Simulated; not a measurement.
# CaF6Ti, PBE: a self-consistent calculation at fixed positions

Program: an electronic-structure code (development build), plane waves with its own PAW datasets. The cell is strained, with displaced atoms. It was generated, and needn't be a real material.

## Input

Lengths are in Å, energies in eV and positions fractional. Keys for the starting density, mixing and convergence are left out.

```yaml
crystal:
  lattice:
    - [2.902067, 1.508936, 4.749355]
    - [-2.941759, 1.614048, 4.736499]
    - [-2.830883, -4.906395, 0.09061]
  atoms:
    - { symbol: Ca, position: [0.035948, 0.482547, 0.503628] }
    - { symbol: F, position: [0.4162, 0.75506, 0.23621] }
    - { symbol: F, position: [0.991118, 0.201161, 0.712126] }
    - { symbol: F, position: [0.968525, 0.241609, 0.231759] }
    - { symbol: F, position: [0.559797, 0.278683, 0.77767] }
    - { symbol: F, position: [0.07067, 0.740434, 0.767306] }
    - { symbol: F, position: [0.058574, 0.759446, 0.245007] }
    - { symbol: Ti, position: [0.987871, 0.999433, 0.968025] }
kpoints:
  mp_grid: { grid: [4, 4, 4], shift: [0.0, 0.0, 0.0] }
magnetization:
  spin_polarized: false
scf:
  occupations: { method: fermi_dirac }
  lower_state_search: "off"
hamiltonian:
  pseudopotentials: { kind: paw }
  xc: pbe
basis:
  ecutwfc: 420
```

## Result

- Free energy: -9177.5992 eV per cell, -1147.1999 eV per atom (its zero depends on the PAW datasets)
- Energy extrapolated to zero smearing: -9177.5992 eV per cell
- Valence electrons: 64
- k-points at the start of the run: 36
- Spin: not polarised

Electrons near each atom are the smooth valence density's integral over a sphere (radii in Å: Ca 1.40, F 0.96, Ti 1.40). The spheres may overlap, only waves up to 11 Å⁻¹ are summed, and the values aren't ionic charges.

| Atom | Electrons |
|---|---|
| Ca 1 | 8.65 |
| F 2 | 6.73 |
| F 3 | 6.75 |
| F 4 | 6.71 |
| F 5 | 6.74 |
| F 6 | 6.73 |
| F 7 | 6.76 |
| Ti 8 | 12.33 |

Long-wave Fourier components of the smooth valence density, as its integral over the cell times exp(-iG·r), in electrons:

| h k l | d, Å | Re | Im |
|---|---|---|---|
| 0 1 0 | 4.781 | 3.05 | -0.41 |
| 1 1 0 | 4.772 | 17.3 | 0.87 |
| 0 0 1 | 4.738 | 3.31 | 1.64 |
| 1 0 -1 | 4.658 | 4.43 | 0.80 |
| 1 0 0 | 4.207 | 28.1 | -5.15 |
| 0 1 1 | 4.105 | 26.4 | 2.82 |
| 1 1 -1 | 4.002 | 27.0 | -0.39 |
| 1 1 1 | 2.956 | 3.24 | 3.44 |
| 0 1 -1 | 2.921 | 1.40 | 0.79 |
| 1 -1 -1 | 2.920 | 1.30 | -7.37 |
| 1 2 0 | 2.901 | 1.89 | -1.42 |
| 2 1 -1 | 2.879 | 5.16 | -1.47 |
| 1 0 -2 | 2.831 | 1.75 | 4.30 |
| 1 0 1 | 2.532 | -3.19 | 2.28 |

This state isn't known to be the ground state.
